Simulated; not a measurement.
# F2S2Sc2, PBEsol: a self-consistent calculation at fixed positions

Program: an electronic-structure code (development build), plane waves with its own PAW datasets. The cell is a known structure type with other elements put in, then strained and with its atoms displaced. It was generated, and needn't be a real material.

## Input

Lengths are in Å, energies in eV and positions fractional. Keys for the starting density, mixing and convergence are left out.

```yaml
crystal:
  lattice:
    - [3.690698, -0.002246, -0.000712]
    - [-0.002246, 3.696306, -0.002607]
    - [-0.00129, -0.004722, 6.683665]
  atoms:
    - { symbol: F, position: [0.757856, 0.340794, 0.996243] }
    - { symbol: F, position: [0.312829, 0.821715, 0.021687] }
    - { symbol: S, position: [0.239504, 0.217427, 0.679449] }
    - { symbol: S, position: [0.755781, 0.831022, 0.353942] }
    - { symbol: Sc, position: [0.247517, 0.220303, 0.232922] }
    - { symbol: Sc, position: [0.742087, 0.776337, 0.781189] }
kpoints:
  mp_grid: { grid: [5, 5, 3], shift: [0.0, 0.0, 0.0] }
magnetization:
  spin_polarized: false
scf:
  occupations: { method: fermi_dirac }
  lower_state_search: "off"
hamiltonian:
  pseudopotentials: { kind: paw }
  xc: pbesol
basis:
  ecutwfc: 420
```

## Result

- Free energy: -7603.3316 eV per cell, -1267.2219 eV per atom (its zero depends on the PAW datasets)
- Energy extrapolated to zero smearing: -7603.3312 eV per cell
- Valence electrons: 48
- k-points at the start of the run: 38
- Spin: not polarised

Electrons near each atom are the smooth valence density's integral over a sphere (radii in Å: F 0.96, S 1.32, Sc 1.40). The spheres may overlap, only waves up to 11 Å⁻¹ are summed, and the values aren't ionic charges.

| Atom | Electrons |
|---|---|
| F 1 | 6.70 |
| F 2 | 6.72 |
| S 3 | 5.37 |
| S 4 | 5.39 |
| Sc 5 | 9.52 |
| Sc 6 | 9.45 |

Long-wave Fourier components of the smooth valence density, as its integral over the cell times exp(-iG·r), in electrons:

| h k l | d, Å | Re | Im |
|---|---|---|---|
| 0 0 1 | 6.684 | 10.8 | -0.31 |
| 0 1 0 | 3.696 | 4.47 | -0.03 |
| 1 0 0 | 3.691 | -1.89 | 0.46 |
| 0 0 2 | 3.342 | -4.49 | 0.48 |
| 0 1 -1 | 3.236 | 5.82 | 1.75 |
| 0 1 1 | 3.233 | -8.75 | -0.68 |
| 1 0 -1 | 3.231 | 6.66 | 0.56 |
| 1 0 1 | 3.230 | -10.9 | 0.48 |
| 1 -1 0 | 2.613 | 5.15 | -1.95 |
| 1 1 0 | 2.610 | -7.03 | -6.70 |
| 0 1 -2 | 2.481 | 1.55 | 1.10 |
| 1 0 -2 | 2.478 | 6.06 | 1.08 |
| 0 1 2 | 2.477 | -7.34 | 1.02 |
| 1 0 2 | 2.477 | -9.06 | 1.80 |

This state isn't known to be the ground state.
